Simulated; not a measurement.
# Pr4Sn2Zn10, PBE: a self-consistent calculation at fixed positions

Program: an electronic-structure code (development build), plane waves with its own PAW datasets. The cell is strained, with displaced atoms. It was generated, and needn't be a real material.

## Input

Lengths are in Å, energies in eV and positions fractional. Keys for the starting density, mixing and convergence are left out.

```yaml
crystal:
  lattice:
    - [4.655138, 0.052503, -0.006923]
    - [2.230414, -8.419937, 0.387821]
    - [0.014037, 0.428734, -9.142917]
  atoms:
    - { symbol: Pr, position: [0.749039, 0.440831, 0.7668] }
    - { symbol: Pr, position: [0.227625, 0.559702, 0.281228] }
    - { symbol: Pr, position: [0.977923, 0.02838, 0.014972] }
    - { symbol: Pr, position: [0.02665, 0.990288, 0.479443] }
    - { symbol: Sn, position: [0.379356, 0.129265, 0.772086] }
    - { symbol: Sn, position: [0.573338, 0.923069, 0.257068] }
    - { symbol: Zn, position: [0.22176, 0.639124, 0.907015] }
    - { symbol: Zn, position: [0.814159, 0.329843, 0.38293] }
    - { symbol: Zn, position: [0.806857, 0.373723, 0.078637] }
    - { symbol: Zn, position: [0.170459, 0.627539, 0.598252] }
    - { symbol: Zn, position: [0.315156, 0.308442, 0.993955] }
    - { symbol: Zn, position: [0.601691, 0.679522, 0.478339] }
    - { symbol: Zn, position: [0.611404, 0.688265, 0.997224] }
    - { symbol: Zn, position: [0.323107, 0.306562, 0.515906] }
    - { symbol: Zn, position: [0.556226, 0.822982, 0.763924] }
    - { symbol: Zn, position: [0.432598, 0.220026, 0.243531] }
kpoints:
  mp_grid: { grid: [4, 2, 2], shift: [0.0, 0.5, 0.0] }
magnetization:
  spin_polarized: false
scf:
  occupations: { method: fermi_dirac }
  lower_state_search: "off"
hamiltonian:
  pseudopotentials: { kind: paw }
  xc: pbe
basis:
  ecutwfc: 420
```

## Result

- Free energy: -72978.2761 eV per cell, -4561.1423 eV per atom (its zero depends on the PAW datasets)
- Energy extrapolated to zero smearing: -72977.3040 eV per cell
- Valence electrons: 200
- k-points at the start of the run: 8
- Spin: not polarised

Electrons near each atom are the smooth valence density's integral over a sphere (radii in Å: Pr 1.40, Sn 1.40, Zn 1.40). The spheres may overlap, only waves up to 11 Å⁻¹ are summed, and the values aren't ionic charges.

| Atom | Electrons |
|---|---|
| Pr 1 | 10.39 |
| Pr 2 | 10.42 |
| Pr 3 | 10.38 |
| Pr 4 | 10.38 |
| Sn 5 | 12.40 |
| Sn 6 | 12.39 |
| Zn 7 | 11.41 |
| Zn 8 | 11.27 |
| Zn 9 | 11.33 |
| Zn 10 | 11.26 |
| Zn 11 | 11.55 |
| Zn 12 | 11.27 |
| Zn 13 | 11.49 |
| Zn 14 | 11.27 |
| Zn 15 | 11.19 |
| Zn 16 | 11.47 |

Long-wave Fourier components of the smooth valence density, as its integral over the cell times exp(-iG·r), in electrons:

| h k l | d, Å | Re | Im |
|---|---|---|---|
| 0 0 1 | 9.113 | 3.65 | -2.54 |
| 0 1 0 | 8.417 | -17.1 | -7.31 |
| 0 1 -1 | 6.491 | 15.2 | -0.27 |
| 0 1 1 | 5.915 | -15.6 | -6.60 |
| 0 0 2 | 4.557 | 12.9 | 13.9 |
| 1 0 0 | 4.512 | -28.2 | -9.26 |
| 1 1 0 | 4.460 | -11.5 | -4.03 |
| 0 2 0 | 4.208 | -17.7 | -2.41 |
| 0 1 -2 | 4.173 | -12.9 | 2.34 |
| 1 0 1 | 4.087 | 7.55 | 2.94 |
| 1 1 -1 | 4.043 | -8.75 | -1.84 |
| 1 0 -1 | 4.002 | -14.4 | 5.79 |
| 1 1 1 | 3.970 | 6.21 | -8.94 |
| 0 2 -1 | 3.964 | -16.0 | 2.56 |

This state isn't known to be the ground state.
